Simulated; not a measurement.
# Li4Sn2Zn2, LDA: a self-consistent calculation at fixed positions

Program: an electronic-structure code (development build), plane waves with its own PAW datasets. The cell is strained, with displaced atoms. It was generated, and needn't be a real material.

## Input

Lengths are in Å, energies in eV and positions fractional. Keys for the starting density, mixing and convergence are left out.

```yaml
crystal:
  lattice:
    - [-3.25434, 6.627263, 3.025759]
    - [3.404718, -0.052617, 3.281371]
    - [3.438865, 3.449277, -0.086764]
  atoms:
    - { symbol: Li, position: [0.130078, 0.383584, 0.25763] }
    - { symbol: Li, position: [0.630351, 0.868569, 0.235467] }
    - { symbol: Li, position: [0.378544, 0.129701, 0.744359] }
    - { symbol: Li, position: [0.871572, 0.61955, 0.770615] }
    - { symbol: Sn, position: [0.994495, 0.980458, 0.01932] }
    - { symbol: Sn, position: [0.516282, 0.506156, 0.997169] }
    - { symbol: Zn, position: [0.253823, 0.761528, 0.4885] }
    - { symbol: Zn, position: [0.744331, 0.242738, 0.502391] }
kpoints:
  mp_grid: { grid: [3, 5, 5], shift: [0.0, 0.0, 0.0] }
magnetization:
  spin_polarized: false
scf:
  occupations: { method: fermi_dirac }
  lower_state_search: "off"
hamiltonian:
  pseudopotentials: { kind: paw }
  xc: lda
basis:
  ecutwfc: 420
```

## Result

- Free energy: -19059.8531 eV per cell, -2382.4816 eV per atom (its zero depends on the PAW datasets)
- Energy extrapolated to zero smearing: -19059.7957 eV per cell
- Valence electrons: 64
- k-points at the start of the run: 38
- Spin: not polarised

Electrons near each atom are the smooth valence density's integral over a sphere (radii in Å: Li 1.40, Sn 1.40, Zn 1.40). The spheres may overlap, only waves up to 11 Å⁻¹ are summed, and the values aren't ionic charges.

| Atom | Electrons |
|---|---|
| Li 1 | 2.66 |
| Li 2 | 2.74 |
| Li 3 | 2.68 |
| Li 4 | 2.74 |
| Sn 5 | 12.22 |
| Sn 6 | 12.25 |
| Zn 7 | 11.00 |
| Zn 8 | 11.03 |

Long-wave Fourier components of the smooth valence density, as its integral over the cell times exp(-iG·r), in electrons:

| h k l | d, Å | Re | Im |
|---|---|---|---|
| 1 0 0 | 7.442 | -0.69 | 1.81 |
| 1 0 1 | 4.179 | -0.28 | 0.38 |
| 0 1 1 | 4.093 | -0.09 | 0.76 |
| 0 1 0 | 4.027 | 0.83 | 1.68 |
| 0 0 1 | 3.969 | 1.06 | -1.59 |
| 1 -1 0 | 3.920 | 0.81 | -1.88 |
| 1 1 1 | 3.832 | 0.46 | -1.28 |
| 2 0 0 | 3.721 | -0.01 | -1.50 |
| 2 0 1 | 3.388 | 27.9 | -1.05 |
| 1 -1 -1 | 3.383 | 28.0 | -0.59 |
| 1 1 0 | 3.256 | 27.1 | 0.16 |
| 2 -1 0 | 3.092 | 0.02 | 1.10 |
| 1 0 -1 | 3.074 | 1.30 | 2.76 |
| 2 1 1 | 2.980 | 1.72 | 2.08 |

This state isn't known to be the ground state.
